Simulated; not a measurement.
# Y4Ge4Ti4V4H4Sr2, r2SCAN: a self-consistent calculation at fixed positions

Program: an electronic-structure code (development build), plane waves with its own PAW datasets. The cell is a stack of two films. It was generated, and needn't be a real material.

## Input

Lengths are in Å, energies in eV and positions fractional. Keys for the starting density, mixing and convergence are left out.

```yaml
crystal:
  lattice:
    - [7.938677, -0.167457, -0.032949]
    - [-0.094927, 4.418267, 0.01051]
    - [-0.054365, 0.030591, 12.26082]
  atoms:
    - { symbol: "Y", position: [0.736127, 0.15095, 0.204697] }
    - { symbol: "Y", position: [0.752889, 0.152195, 0.509494] }
    - { symbol: "Y", position: [0.418798, 0.610584, 0.074291] }
    - { symbol: "Y", position: [0.430624, 0.65609, 0.356886] }
    - { symbol: Ge, position: [0.33884, 0.129203, 0.214836] }
    - { symbol: Ge, position: [0.328314, 0.118364, 0.515182] }
    - { symbol: Ge, position: [0.833976, 0.674804, 0.070984] }
    - { symbol: Ge, position: [0.818172, 0.673212, 0.363164] }
    - { symbol: Ti, position: [0.09131, 0.63372, 0.21938], spin: 1.0 }
    - { symbol: Ti, position: [0.075255, 0.65039, 0.516411], spin: 1.0 }
    - { symbol: Ti, position: [0.084362, 0.131962, 0.078471], spin: 1.0 }
    - { symbol: Ti, position: [0.078891, 0.146804, 0.362524], spin: 1.0 }
    - { symbol: V, position: [0.106754, 0.139748, 0.695731], spin: -2.0 }
    - { symbol: V, position: [0.604813, 0.094414, 0.884795], spin: -2.0 }
    - { symbol: V, position: [0.791724, 0.928492, 0.698265], spin: -2.0 }
    - { symbol: V, position: [0.297404, 0.935685, 0.884455], spin: -2.0 }
    - { symbol: H, position: [0.127357, 0.478708, 0.701192] }
    - { symbol: H, position: [0.622099, 0.504462, 0.905397] }
    - { symbol: H, position: [0.806916, 0.564275, 0.691726] }
    - { symbol: H, position: [0.298753, 0.544842, 0.886083] }
    - { symbol: Sr, position: [0.440566, 0.047186, 0.683235] }
    - { symbol: Sr, position: [0.946358, 0.018382, 0.896749] }
kpoints:
  mp_grid: { grid: [3, 4, 2], shift: [0.5, 0.0, 0.5] }
magnetization:
  spin_polarized: true
scf:
  occupations: { method: fermi_dirac }
hamiltonian:
  pseudopotentials: { kind: paw }
  xc: r2scan
basis:
  ecutwfc: 500
```

## Result

- Free energy: -61502.3241 eV per cell, -2795.5602 eV per atom (its zero depends on the PAW datasets)
- Energy extrapolated to zero smearing: -61502.0908 eV per cell
- Valence electrons: 224
- k-points at the start of the run: 12
- Spin: collinear

Electrons near each atom are the smooth valence density's integral over a sphere (radii in Å: Y 1.40, Ge 1.40, Ti 1.40, V 1.40, H 0.66, Sr 1.40). The spheres may overlap, only waves up to 11 Å⁻¹ are summed, and the values aren't ionic charges. The spin moments are the program's own, from other spheres that don't overlap.

| Atom | Electrons | Spin moment, μB |
|---|---|---|
| Y 1 | 8.88 | 0.05 |
| Y 2 | 8.97 | -0.12 |
| Y 3 | 8.86 | 0.07 |
| Y 4 | 8.87 | 0.12 |
| Ge 5 | 13.25 | -0.06 |
| Ge 6 | 13.32 | -0.02 |
| Ge 7 | 13.09 | -0.10 |
| Ge 8 | 13.14 | 0.00 |
| Ti 9 | 10.84 | 0.96 |
| Ti 10 | 10.60 | -0.62 |
| Ti 11 | 10.93 | 1.03 |
| Ti 12 | 10.79 | -0.46 |
| V 13 | 12.32 | 1.34 |
| V 14 | 12.08 | 1.82 |
| V 15 | 12.38 | -1.53 |
| V 16 | 12.21 | -1.57 |
| H 17 | 0.74 | 0.01 |
| H 18 | 0.63 | -0.03 |
| H 19 | 0.68 | 0.01 |
| H 20 | 0.66 | 0.02 |
| Sr 21 | 8.56 | 0.01 |
| Sr 22 | 8.45 | 0.05 |

Long-wave Fourier components of the smooth valence density, as its integral over the cell times exp(-iG·r), in electrons:

| h k l | d, Å | Re | Im |
|---|---|---|---|
| 0 0 1 | 12.260 | -3.26 | -17.0 |
| 1 0 0 | 7.933 | 19.1 | -11.1 |
| 1 0 -1 | 6.686 | -2.16 | 12.4 |
| 1 0 1 | 6.635 | -10.9 | -3.74 |
| 0 0 2 | 6.130 | -3.20 | -2.90 |
| 1 0 -2 | 4.871 | 4.57 | 10.0 |
| 1 0 2 | 4.831 | -3.47 | -8.54 |
| 0 1 0 | 4.415 | 49.0 | -4.12 |
| 0 1 1 | 4.160 | 12.1 | 39.2 |
| 0 1 -1 | 4.148 | -6.87 | -26.8 |
| 0 0 3 | 4.087 | -5.39 | -2.21 |
| 2 0 0 | 3.966 | -16.0 | 16.3 |
| 1 -1 0 | 3.930 | 11.5 | -17.7 |
| 1 1 0 | 3.790 | -23.8 | -2.14 |

This state isn't known to be the ground state.
